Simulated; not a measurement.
# Ba2CaTeO6, a composed functional: a self-consistent calculation at fixed positions

Program: an electronic-structure code (development build), plane waves with its own PAW datasets. The cell is strained, with displaced atoms. It was generated, and needn't be a real material.

## Input

Lengths are in Å, energies in eV and positions fractional. Keys for the starting density, mixing and convergence are left out.

```yaml
crystal:
  lattice:
    - [0.120783, 4.057356, 4.133779]
    - [4.262168, -0.007742, 4.262304]
    - [4.287076, 4.210789, -0.03265]
  atoms:
    - { symbol: Ba, position: [0.258211, 0.255262, 0.254856] }
    - { symbol: Ba, position: [0.770675, 0.734464, 0.749264] }
    - { symbol: Ca, position: [0.006819, 0.988905, 0.996063] }
    - { symbol: Te, position: [0.487349, 0.511823, 0.49384] }
    - { symbol: O, position: [0.73601, 0.273294, 0.250893] }
    - { symbol: O, position: [0.266927, 0.735405, 0.26914] }
    - { symbol: O, position: [0.271308, 0.738772, 0.727543] }
    - { symbol: O, position: [0.716176, 0.279665, 0.746937] }
    - { symbol: O, position: [0.262044, 0.277675, 0.72678] }
    - { symbol: O, position: [0.731955, 0.739073, 0.257652] }
kpoints:
  mp_grid: { grid: [4, 4, 4], shift: [0.0, 0.5, 0.0] }
magnetization:
  spin_polarized: false
scf:
  occupations: { method: cold, width: 0.0104 }
  lower_state_search: "off"
hamiltonian:
  pseudopotentials: { kind: paw }
  xc: { exchange: r2scan, correlation: pbe }
basis:
  ecutwfc: 500
```

## Result

- Free energy: -24166.2505 eV per cell, -2416.6251 eV per atom (its zero depends on the PAW datasets)
- Energy extrapolated to zero smearing: -24166.2505 eV per cell
- Valence electrons: 82
- k-points at the start of the run: 32
- Spin: not polarised

Electrons near each atom are the smooth valence density's integral over a sphere (radii in Å: Ba 1.40, Ca 1.40, Te 1.40, O 0.95). The spheres may overlap, only waves up to 11 Å⁻¹ are summed, and the values aren't ionic charges.

| Atom | Electrons |
|---|---|
| Ba 1 | 7.36 |
| Ba 2 | 7.36 |
| Ca 3 | 8.83 |
| Te 4 | 15.15 |
| O 5 | 5.73 |
| O 6 | 5.86 |
| O 7 | 5.79 |
| O 8 | 5.75 |
| O 9 | 5.78 |
| O 10 | 5.76 |

Long-wave Fourier components of the smooth valence density, as its integral over the cell times exp(-iG·r), in electrons:

| h k l | d, Å | Re | Im |
|---|---|---|---|
| 0 0 1 | 4.918 | -7.54 | -0.34 |
| 0 1 0 | 4.877 | -9.53 | 1.56 |
| 1 1 1 | 4.865 | -7.18 | -0.13 |
| 1 0 0 | 4.681 | -8.03 | -1.34 |
| 0 1 1 | 4.211 | 18.3 | -1.34 |
| 1 1 0 | 4.211 | 18.4 | 0.66 |
| 1 0 1 | 4.134 | 18.4 | 3.50 |
| 1 2 1 | 3.014 | 12.7 | -0.07 |
| 0 1 -1 | 3.010 | 12.8 | -0.54 |
| 1 1 2 | 3.004 | 12.6 | 1.39 |
| 1 0 -1 | 2.943 | 12.3 | 1.49 |
| 1 -1 0 | 2.899 | 12.2 | -0.40 |
| 2 1 1 | 2.894 | 12.1 | -0.40 |
| 1 2 0 | 2.571 | -1.73 | 0.94 |

This state isn't known to be the ground state.
